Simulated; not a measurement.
# YbBiAu, RPBE with spin-orbit coupling: a self-consistent calculation at fixed positions

Program: an electronic-structure code (development build), plane waves with its own PAW datasets. The cell matches entry 1510603 of the Crystallography Open Database, at 0.971 times its volume per atom.

## Input

Lengths are in Å, energies in eV and positions fractional. Keys for the starting density, mixing and convergence are left out.

```yaml
crystal:
  lattice:
    - [0.0, 3.390095, 3.390095]
    - [3.390095, 0.0, 3.390095]
    - [3.390095, 3.390095, 0.0]
  atoms:
    - { symbol: Yb, position: [0.25, 0.25, 0.25], spin: 1, spin_axis: [0.70711, 0.70711, 0.0] }
    - { symbol: Bi, position: [0.5, 0.5, 0.5] }
    - { symbol: Au, position: [0.0, 0.0, 0.0] }
kpoints:
  mp_grid: { grid: [5, 5, 5], shift: [0.0, 0.0, 0.0] }
magnetization:
  noncollinear: true
  spin_orbit: true
scf:
  occupations: { method: fermi_dirac, width: 0.0388 }
hamiltonian:
  pseudopotentials: { kind: paw_fr }
  xc: rpbe
basis:
  ecutwfc: 420
```

## Result

- Free energy: -39478.5111 eV per cell, -13159.5037 eV per atom (its zero depends on the PAW datasets)
- Energy extrapolated to zero smearing: -39478.5014 eV per cell
- Valence electrons: 58
- k-points at the start of the run: 45
- Spin: spinor wavefunctions, with every site's spin moment under 0.01 μB

Electrons near each atom are the smooth valence density's integral over a sphere (radii in Å: Yb 1.40, Bi 1.40, Au 1.40). The spheres may overlap, only waves up to 11 Å⁻¹ are summed, and the values aren't ionic charges.

| Atom | Electrons |
|---|---|
| Yb 1 | 22.19 |
| Bi 2 | 13.05 |
| Au 3 | 17.84 |

Long-wave Fourier components of the smooth valence density, as the integral over the cell of the density times exp(-iG·r), in electrons:

| h k l | d, Å | Re | Im |
|---|---|---|---|
| 0 0 1 | 3.914 | 4.09 | -18.7 |
| 0 1 0 | 3.914 | 4.09 | -18.7 |
| 1 0 0 | 3.914 | 4.09 | -18.7 |
| 1 1 1 | 3.914 | 4.09 | 18.7 |
| 0 1 1 | 3.390 | 4.32 | 0.00 |
| 1 0 1 | 3.390 | 4.32 | 0.00 |
| 1 1 0 | 3.390 | 4.32 | 0.00 |
| 0 1 -1 | 2.397 | 29.2 | 0.00 |
| 1 0 -1 | 2.397 | 29.2 | 0.00 |
| 1 1 2 | 2.397 | 29.2 | 0.00 |
| 1 2 1 | 2.397 | 29.2 | 0.00 |
| 1 -1 0 | 2.397 | 29.2 | 0.00 |
| 2 1 1 | 2.397 | 29.2 | 0.00 |
| 0 1 2 | 2.044 | 2.77 | 12.1 |

This state isn't known to be the ground state.
